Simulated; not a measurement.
# K8H8O8, PBE: a self-consistent calculation at fixed positions

Program: an electronic-structure code (development build), plane waves with its own PAW datasets. The cell is a slab in vacuum. It was generated, and needn't be a real material.

## Input

Lengths are in Å, energies in eV and positions fractional. Keys for the starting density, mixing and convergence are left out.

```yaml
crystal:
  lattice:
    - [7.977205, 0.0, 0.0]
    - [0.021928, -4.01005, 0.0]
    - [0.0, 0.0, 27.55744284]
  atoms:
    - { symbol: K, position: [0.993121, 0.252149, 0.3512678] }
    - { symbol: K, position: [0.724988, 0.239181, 0.55376457] }
    - { symbol: K, position: [0.382391, 0.753736, 0.3469757] }
    - { symbol: K, position: [0.11336, 0.753431, 0.54808663] }
    - { symbol: K, position: [0.756688, 0.727646, 0.44717693] }
    - { symbol: K, position: [0.480835, 0.728594, 0.65220438] }
    - { symbol: K, position: [0.364883, 0.245333, 0.45612732] }
    - { symbol: K, position: [0.093442, 0.231954, 0.65649287] }
    - { symbol: H, position: [0.025585, 0.134473, 0.46125454] }
    - { symbol: H, position: [0.76136, 0.134705, 0.66660548] }
    - { symbol: H, position: [0.071045, 0.634532, 0.44126597] }
    - { symbol: H, position: [0.814346, 0.628706, 0.6414933] }
    - { symbol: H, position: [0.704669, 0.861413, 0.34041922] }
    - { symbol: H, position: [0.452447, 0.868415, 0.54186449] }
    - { symbol: H, position: [0.654265, 0.383165, 0.36225606] }
    - { symbol: H, position: [0.39455, 0.35865, 0.56443296] }
    - { symbol: O, position: [0.96374, 0.279409, 0.49142013] }
    - { symbol: O, position: [0.697997, 0.265662, 0.69155338] }
    - { symbol: O, position: [0.142085, 0.756997, 0.41210918] }
    - { symbol: O, position: [0.884254, 0.749788, 0.61335544] }
    - { symbol: O, position: [0.774903, 0.721014, 0.30844662] }
    - { symbol: O, position: [0.509575, 0.753038, 0.51117496] }
    - { symbol: O, position: [0.591853, 0.229554, 0.39077819] }
    - { symbol: O, position: [0.333178, 0.248036, 0.59235806] }
kpoints:
  mp_grid: { grid: [3, 5, 1], shift: [0.5, 0.0, 0.0] }
magnetization:
  spin_polarized: false
scf:
  occupations: { method: fermi_dirac, width: 0.0265 }
  lower_state_search: "off"
hamiltonian:
  pseudopotentials: { kind: paw }
  xc: pbe
efield:
  axis: 3
  dipole_correction: true
basis:
  ecutwfc: 420
```

## Result

- Free energy: -16975.7390 eV per cell, -707.3225 eV per atom (its zero depends on the PAW datasets)
- Energy extrapolated to zero smearing: -16975.7390 eV per cell
- Valence electrons: 128
- k-points at the start of the run: 8
- Spin: not polarised

Electrons near each atom are the smooth valence density's integral over a sphere (radii in Å: K 1.40, H 0.66, O 0.95). The spheres may overlap, only waves up to 11 Å⁻¹ are summed, and the values aren't ionic charges.

| Atom | Electrons |
|---|---|
| K 1 | 7.83 |
| K 2 | 7.87 |
| K 3 | 7.83 |
| K 4 | 7.87 |
| K 5 | 7.87 |
| K 6 | 7.84 |
| K 7 | 7.88 |
| K 8 | 7.84 |
| H 9 | 0.76 |
| H 10 | 1.00 |
| H 11 | 0.79 |
| H 12 | 0.83 |
| H 13 | 0.70 |
| H 14 | 0.86 |
| H 15 | 0.76 |
| H 16 | 0.96 |
| O 17 | 5.65 |
| O 18 | 5.69 |
| O 19 | 5.66 |
| O 20 | 5.69 |
| O 21 | 5.52 |
| O 22 | 5.69 |
| O 23 | 5.65 |
| O 24 | 5.74 |

Long-wave Fourier components of the smooth valence density, as its integral over the cell times exp(-iG·r), in electrons:

| h k l | d, Å | Re | Im |
|---|---|---|---|
| 0 0 1 | 27.557 | -95.9 | 0.95 |
| 0 0 2 | 13.779 | 28.2 | -0.65 |
| 0 0 3 | 9.186 | 19.9 | -0.64 |
| 1 0 0 | 7.977 | -0.54 | 7.56 |
| 1 0 1 | 7.662 | 0.44 | -3.09 |
| 1 0 -1 | 7.662 | -0.29 | -1.36 |
| 1 0 2 | 6.904 | 0.28 | -6.59 |
| 1 0 -2 | 6.904 | 0.93 | -4.86 |
| 0 0 4 | 6.889 | -21.5 | 1.43 |
| 1 0 3 | 6.023 | -0.44 | 7.65 |
| 1 0 -3 | 6.023 | -0.34 | 0.20 |
| 0 0 5 | 5.511 | -2.86 | -0.81 |
| 1 0 4 | 5.214 | -0.31 | 2.39 |
| 1 0 -4 | 5.214 | -0.90 | 10.1 |

This state isn't known to be the ground state.
